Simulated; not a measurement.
# As4Ge2Cd2, r2SCAN: a self-consistent calculation at fixed positions

Program: an electronic-structure code (development build), plane waves with its own PAW datasets. The cell is a known structure type with other elements put in, then strained and with its atoms displaced. It was generated, and needn't be a real material.

## Input

Lengths are in Å, energies in eV and positions fractional. Keys for the starting density, mixing and convergence are left out.

```yaml
crystal:
  lattice:
    - [0.187532, 6.100366, -0.069562]
    - [6.085241, 0.187532, -0.108935]
    - [3.243496, 3.212346, -5.889827]
  atoms:
    - { symbol: As, position: [0.375153, 0.402127, 0.738417] }
    - { symbol: As, position: [0.600605, 0.119373, 0.253791] }
    - { symbol: As, position: [0.844434, 0.845982, 0.761489] }
    - { symbol: As, position: [0.161345, 0.640994, 0.220232] }
    - { symbol: Ge, position: [0.511573, 0.494114, 0.010735] }
    - { symbol: Ge, position: [0.259394, 0.771867, 0.493754] }
    - { symbol: Cd, position: [0.01844, 0.010696, 0.991088] }
    - { symbol: Cd, position: [0.748304, 0.253735, 0.508042] }
kpoints:
  mp_grid: { grid: [4, 4, 3], shift: [0.5, 0.5, 0.5] }
magnetization:
  spin_polarized: false
scf:
  occupations: { method: fermi_dirac }
  lower_state_search: "off"
hamiltonian:
  pseudopotentials: { kind: paw }
  xc: r2scan
basis:
  ecutwfc: 500
```

## Result

- Free energy: -44600.8143 eV per cell, -5575.1018 eV per atom (its zero depends on the PAW datasets)
- Energy extrapolated to zero smearing: -44600.8132 eV per cell
- Valence electrons: 128
- k-points at the start of the run: 24
- Spin: not polarised

Electrons near each atom are the smooth valence density's integral over a sphere (radii in Å: As 1.40, Ge 1.40, Cd 1.40). The spheres may overlap, only waves up to 11 Å⁻¹ are summed, and the values aren't ionic charges.

| Atom | Electrons |
|---|---|
| As 1 | 14.10 |
| As 2 | 14.16 |
| As 3 | 14.13 |
| As 4 | 14.08 |
| Ge 5 | 13.00 |
| Ge 6 | 12.87 |
| Cd 7 | 18.80 |
| Cd 8 | 18.78 |

Long-wave Fourier components of the smooth valence density, as its integral over the cell times exp(-iG·r), in electrons:

| h k l | d, Å | Re | Im |
|---|---|---|---|
| 0 0 1 | 5.797 | 2.11 | 0.75 |
| 0 1 1 | 5.460 | 2.76 | 4.20 |
| 1 0 1 | 5.440 | 2.86 | -3.60 |
| 1 0 0 | 5.345 | -1.29 | 2.36 |
| 0 1 0 | 5.304 | 4.46 | -2.53 |
| 1 1 1 | 4.438 | 0.30 | -2.59 |
| 1 -1 0 | 4.176 | -0.04 | -1.16 |
| 1 1 2 | 3.597 | 54.9 | -50.2 |
| 1 1 0 | 3.455 | 48.8 | 37.0 |
| 1 -1 -1 | 3.403 | 49.5 | -43.1 |
| 1 -1 1 | 3.373 | 45.5 | 42.2 |
| 0 1 2 | 3.314 | 5.41 | -0.60 |
| 1 0 2 | 3.295 | 4.92 | 6.50 |
| 1 0 -1 | 3.232 | 11.9 | -8.66 |

This state isn't known to be the ground state.
